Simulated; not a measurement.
# Tl4Sb4LaO3Al, PBE: a self-consistent calculation at fixed positions

Program: an electronic-structure code (development build), plane waves with its own PAW datasets. The cell is a stack of two films. It was generated, and needn't be a real material.

## Input

Lengths are in Å, energies in eV and positions fractional. Keys for the starting density, mixing and convergence are left out.

```yaml
crystal:
  lattice:
    - [3.926092, -0.071117, -0.051292]
    - [-0.071117, 3.951149, -0.007855]
    - [-0.265593, -0.040674, 20.379811]
  atoms:
    - { symbol: Tl, position: [0.125318, 0.315522, 0.140604] }
    - { symbol: Tl, position: [0.137766, 0.340897, 0.344591] }
    - { symbol: Tl, position: [0.181166, 0.317559, 0.547271] }
    - { symbol: Tl, position: [0.118776, 0.328752, 0.73837] }
    - { symbol: Sb, position: [0.670188, 0.82082, 0.042207] }
    - { symbol: Sb, position: [0.602944, 0.826314, 0.246006] }
    - { symbol: Sb, position: [0.721372, 0.835674, 0.445143] }
    - { symbol: Sb, position: [0.673227, 0.843702, 0.631903] }
    - { symbol: La, position: [0.797899, 0.874552, 0.837424] }
    - { symbol: O, position: [0.36226, 0.872529, 0.938979] }
    - { symbol: O, position: [0.345455, 0.397305, 0.837945] }
    - { symbol: O, position: [0.795385, 0.3614, 0.938743] }
    - { symbol: Al, position: [0.360523, 0.399372, 0.946187] }
kpoints:
  mp_grid: { grid: [5, 5, 1], shift: [0.0, 0.5, 0.5] }
magnetization:
  spin_polarized: false
scf:
  occupations: { method: gaussian, width: 0.015 }
  lower_state_search: "off"
hamiltonian:
  pseudopotentials: { kind: paw }
  xc: pbe
basis:
  ecutwfc: 420
```

## Result

- Free energy: -80205.9932 eV per cell, -6169.6918 eV per atom (its zero depends on the PAW datasets)
- Energy extrapolated to zero smearing: -80205.9927 eV per cell
- Valence electrons: 144
- k-points at the start of the run: 13
- Spin: not polarised

Electrons near each atom are the smooth valence density's integral over a sphere (radii in Å: Tl 1.40, Sb 1.40, La 1.40, O 0.95, Al 1.40). The spheres may overlap, only waves up to 11 Å⁻¹ are summed, and the values aren't ionic charges.

| Atom | Electrons |
|---|---|
| Tl 1 | 11.20 |
| Tl 2 | 11.20 |
| Tl 3 | 11.23 |
| Tl 4 | 11.38 |
| Sb 5 | 12.86 |
| Sb 6 | 12.87 |
| Sb 7 | 12.87 |
| Sb 8 | 12.91 |
| La 9 | 8.13 |
| O 10 | 5.67 |
| O 11 | 5.62 |
| O 12 | 5.69 |
| Al 13 | 3.10 |

Long-wave Fourier components of the smooth valence density, as its integral over the cell times exp(-iG·r), in electrons:

| h k l | d, Å | Re | Im |
|---|---|---|---|
| 0 0 1 | 20.374 | 1.02 | 2.89 |
| 0 0 2 | 10.187 | 2.24 | 1.57 |
| 0 0 3 | 6.792 | -0.09 | 3.97 |
| 0 0 4 | 5.094 | -1.74 | -2.71 |
| 0 0 5 | 4.075 | 3.79 | -6.14 |
| 0 1 0 | 3.949 | 4.31 | 6.24 |
| 1 0 0 | 3.923 | -2.25 | 10.6 |
| 0 1 -1 | 3.880 | -6.73 | 4.18 |
| 0 1 1 | 3.874 | 4.65 | -0.62 |
| 1 0 -1 | 3.871 | -8.26 | -1.31 |
| 1 0 1 | 3.834 | -4.03 | 4.47 |
| 1 0 -2 | 3.694 | -5.92 | 11.0 |
| 0 1 -2 | 3.688 | 4.19 | 12.8 |
| 0 1 2 | 3.676 | 7.24 | 5.34 |

This state isn't known to be the ground state.
